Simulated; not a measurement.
# C2H2F3, a composed functional: a self-consistent calculation at fixed positions

Program: an electronic-structure code (development build), plane waves with its own PAW datasets. The system is an isolated atom, molecule or cluster in a periodic box.

## Input

Lengths are in Å, energies in eV and positions fractional. Keys for the starting density, mixing and convergence are left out.

```yaml
crystal:
  lattice:
    - [10.828685, 0.0, 0.0]
    - [0.0, 12.229176, 0.0]
    - [0.0, 0.0, 12.469278]
  atoms:
    - { symbol: C, position: [0.495071028, 0.443421035, 0.540847189] }
    - { symbol: C, position: [0.541669486, 0.541608698, 0.481617108], spin: 1.0 }
    - { symbol: H, position: [0.571657424, 0.38509531, 0.559747697] }
    - { symbol: H, position: [0.455458235, 0.457192084, 0.61179047] }
    - { symbol: F, position: [0.418955106, 0.393734775, 0.476374417] }
    - { symbol: F, position: [0.444474789, 0.61490469, 0.473783716] }
    - { symbol: F, position: [0.581044894, 0.518083862, 0.38820953] }
kpoints:
  mp_grid: { grid: [1, 1, 1], shift: [0.0, 0.0, 0.0] }
magnetization:
  spin_polarized: true
scf:
  occupations: { method: fermi_dirac }
hamiltonian:
  pseudopotentials: { kind: paw }
  xc: { exchange: b88, correlation: pbe }
basis:
  ecutwfc: 420
```

## Result

- Free energy: -2961.1253 eV per cell, -423.0179 eV per atom (its zero depends on the PAW datasets)
- Energy extrapolated to zero smearing: -2961.1253 eV per cell
- Valence electrons: 31
- k-points at the start of the run: 1
- Spin: collinear
- Total spin moment of the cell: about 1.0 μB

Electrons near each atom are the smooth valence density's integral over a sphere (radii in Å: C 1.06, H 0.66, F 0.96). The spheres may overlap, only waves up to 11 Å⁻¹ are summed, and the values aren't ionic charges. The spin moments are the program's own, from other spheres that don't overlap.

| Atom | Electrons | Spin moment, μB |
|---|---|---|
| C 1 | 5.30 | 0.01 |
| C 2 | 5.21 | 0.24 |
| H 3 | 0.86 | 0.00 |
| H 4 | 1.02 | 0.00 |
| F 5 | 6.92 | 0.03 |
| F 6 | 6.80 | 0.07 |
| F 7 | 6.92 | 0.07 |

Long-wave Fourier components of the smooth valence density, as its integral over the cell times exp(-iG·r), in electrons:

| h k l | d, Å | Re | Im |
|---|---|---|---|
| 0 0 1 | 12.469 | -28.1 | -5.20 |
| 0 1 0 | 12.229 | -26.4 | -0.11 |
| 1 0 0 | 10.829 | -27.6 | -1.42 |
| 0 1 1 | 8.731 | 25.1 | 4.91 |
| 0 1 -1 | 8.731 | 22.3 | -4.56 |
| 1 0 1 | 8.176 | 26.5 | 6.48 |
| 1 0 -1 | 8.176 | 23.7 | -2.28 |
| 1 1 0 | 8.107 | 22.5 | 0.13 |
| 1 -1 0 | 8.107 | 24.5 | 0.32 |
| 1 1 1 | 6.797 | -23.1 | -4.49 |
| 1 1 -1 | 6.797 | -17.4 | 2.74 |
| 1 -1 1 | 6.797 | -22.3 | -5.31 |
| 1 -1 -1 | 6.797 | -21.8 | 3.36 |
| 0 0 2 | 6.235 | 20.8 | 8.21 |

This state isn't known to be the ground state.
